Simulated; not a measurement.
# Si4Dy2Au4, PBE +U: a self-consistent calculation at fixed positions

Program: an electronic-structure code (development build), plane waves with its own PAW datasets. The cell matches entry 1510391 of the Crystallography Open Database, at 0.975 times its volume per atom.

## Input

Lengths are in Å, energies in eV and positions fractional. Keys for the starting density, mixing and convergence are left out.

```yaml
crystal:
  lattice:
    - [-2.09152076, 2.09152076, 5.03293877]
    - [2.09152076, -2.09152076, 5.03293877]
    - [4.18304153, 4.18304153, -10.06587754]
  atoms:
    - { symbol: Si, position: [0.39, 0.39, 0.0] }
    - { symbol: Si, position: [0.39, 0.39, 0.5] }
    - { symbol: Si, position: [0.61, 0.61, 0.0] }
    - { symbol: Si, position: [0.61, 0.61, 0.5] }
    - { symbol: Dy, position: [0.0, 0.0, 0.0] }
    - { symbol: Dy, position: [0.0, 0.0, 0.5] }
    - { symbol: Au, position: [0.75, 0.25, 0.25] }
    - { symbol: Au, position: [0.75, 0.25, 0.75] }
    - { symbol: Au, position: [0.25, 0.75, 0.25] }
    - { symbol: Au, position: [0.25, 0.75, 0.75] }
kpoints:
  mp_grid: { grid: [5, 5, 3], shift: [0.5, 0.5, 0.5] }
magnetization:
  spin_polarized: true
scf:
  occupations: { method: fermi_dirac, width: 0.0764 }
hamiltonian:
  pseudopotentials: { kind: paw }
  xc: pbe
  hubbard:
    projectors: all-electron-ortho-atomic
    sites: [{ species: Dy, l: f, u: 4.21, j: 0.42 }]
basis:
  ecutwfc: 420
```

## Result

- Free energy: -76356.1670 eV per cell, -7635.6167 eV per atom (its zero depends on the PAW datasets)
- Energy extrapolated to zero smearing: -76356.1082 eV per cell
- Valence electrons: 132
- k-points at the start of the run: 38 (the crystal's symmetry wasn't imposed)
- Spin: collinear
- Total spin moment of the cell: about 9.0 μB

Electrons near each atom are the smooth valence density's integral over a sphere (radii in Å: Si 1.40, Dy 1.40, Au 1.40). The spheres may overlap, only waves up to 11 Å⁻¹ are summed, and the values aren't ionic charges. The spin moments are the program's own, from other spheres that don't overlap.

| Atom | Electrons | Spin moment, μB |
|---|---|---|
| Si 1 | 3.78 | -0.01 |
| Si 2 | 3.78 | -0.01 |
| Si 3 | 3.78 | -0.01 |
| Si 4 | 3.78 | -0.01 |
| Dy 5 | 17.85 | 4.53 |
| Dy 6 | 17.85 | 4.53 |
| Au 7 | 18.12 | -0.01 |
| Au 8 | 18.12 | -0.01 |
| Au 9 | 18.12 | -0.01 |
| Au 10 | 18.12 | -0.01 |

Long-wave Fourier components of the smooth valence density, as its integral over the cell times exp(-iG·r), in electrons:

| h k l | d, Å | Re | Im |
|---|---|---|---|
| 1 1 -2 | 5.033 | -28.2 | 0.00 |
| 0 1 -2 | 3.863 | 23.6 | 0.00 |
| 0 1 0 | 3.863 | 23.6 | 0.00 |
| 1 0 0 | 3.863 | 23.6 | 0.00 |
| 1 0 -2 | 3.863 | 23.6 | 0.00 |
| 0 0 2 | 2.958 | -17.2 | 0.00 |
| 1 -1 0 | 2.958 | -17.2 | 0.00 |
| 1 -1 1 | 2.646 | -0.03 | 0.00 |
| 1 -1 -1 | 2.646 | 0.03 | 0.00 |
| 1 2 -4 | 2.617 | 23.8 | 0.00 |
| 1 2 -2 | 2.617 | 23.8 | 0.00 |
| 2 1 -4 | 2.617 | 23.8 | 0.00 |
| 2 1 -2 | 2.617 | 23.8 | 0.00 |
| 0 1 -3 | 2.559 | -0.03 | 0.00 |

This state isn't known to be the ground state. An open f shell has many self-consistent states, and a run often ends in a higher one.
